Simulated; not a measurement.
# H, PBE: a self-consistent calculation at fixed positions

Program: an electronic-structure code (development build), plane waves with its own PAW datasets. The cell is a known structure type with other elements put in, then strained and with its atoms displaced. It was generated, and needn't be a real material.

## Input

Lengths are in Å, energies in eV and positions fractional. Keys for the starting density, mixing and convergence are left out.

```yaml
crystal:
  lattice:
    - [-3.214843, -0.007934, -0.003688]
    - [0.00253, -0.020184, 2.181246]
    - [0.006345, 2.054702, 1.071782]
  atoms:
    - { symbol: H, position: [0.009521, 0.998082, 0.977651] }
kpoints:
  mp_grid: { grid: [6, 9, 8], shift: [0.0, 0.5, 0.5] }
magnetization:
  spin_polarized: false
scf:
  occupations: { method: fermi_dirac }
  lower_state_search: "off"
hamiltonian:
  pseudopotentials: { kind: paw }
  xc: pbe
basis:
  ecutwfc: 420
```

## Result

- Free energy: -13.8038 eV per cell, -13.8038 eV per atom (its zero depends on the PAW datasets)
- Energy extrapolated to zero smearing: -13.7979 eV per cell
- Valence electrons: 1
- k-points at the start of the run: 216
- Spin: not polarised

Electrons near each atom are the smooth valence density's integral over a sphere (radii in Å: H 0.66). The spheres may overlap, only waves up to 11 Å⁻¹ are summed, and the values aren't ionic charges.

| Atom | Electrons |
|---|---|
| H 1 | 0.39 |

Long-wave Fourier components of the smooth valence density, as its integral over the cell times exp(-iG·r), in electrons:

| h k l | d, Å | Re | Im |
|---|---|---|---|
| 1 0 0 | 3.215 | 0.58 | -0.03 |
| 0 0 1 | 2.064 | 0.28 | 0.04 |
| 0 1 0 | 1.943 | 0.25 | 0.00 |
| 0 1 1 | 1.914 | 0.24 | 0.04 |
| 1 0 -1 | 1.741 | 0.21 | -0.04 |
| 1 0 1 | 1.733 | 0.21 | 0.02 |
| 1 1 0 | 1.663 | 0.19 | -0.01 |
| 1 -1 0 | 1.663 | 0.19 | -0.01 |
| 1 -1 -1 | 1.648 | 0.18 | -0.04 |
| 1 1 1 | 1.641 | 0.18 | 0.02 |
| 2 0 0 | 1.607 | 0.20 | -0.02 |
| 2 0 -1 | 1.271 | 0.10 | -0.03 |
| 2 0 1 | 1.265 | 0.11 | 0.00 |
| 2 1 0 | 1.239 | 0.10 | -0.01 |

This state isn't known to be the ground state.
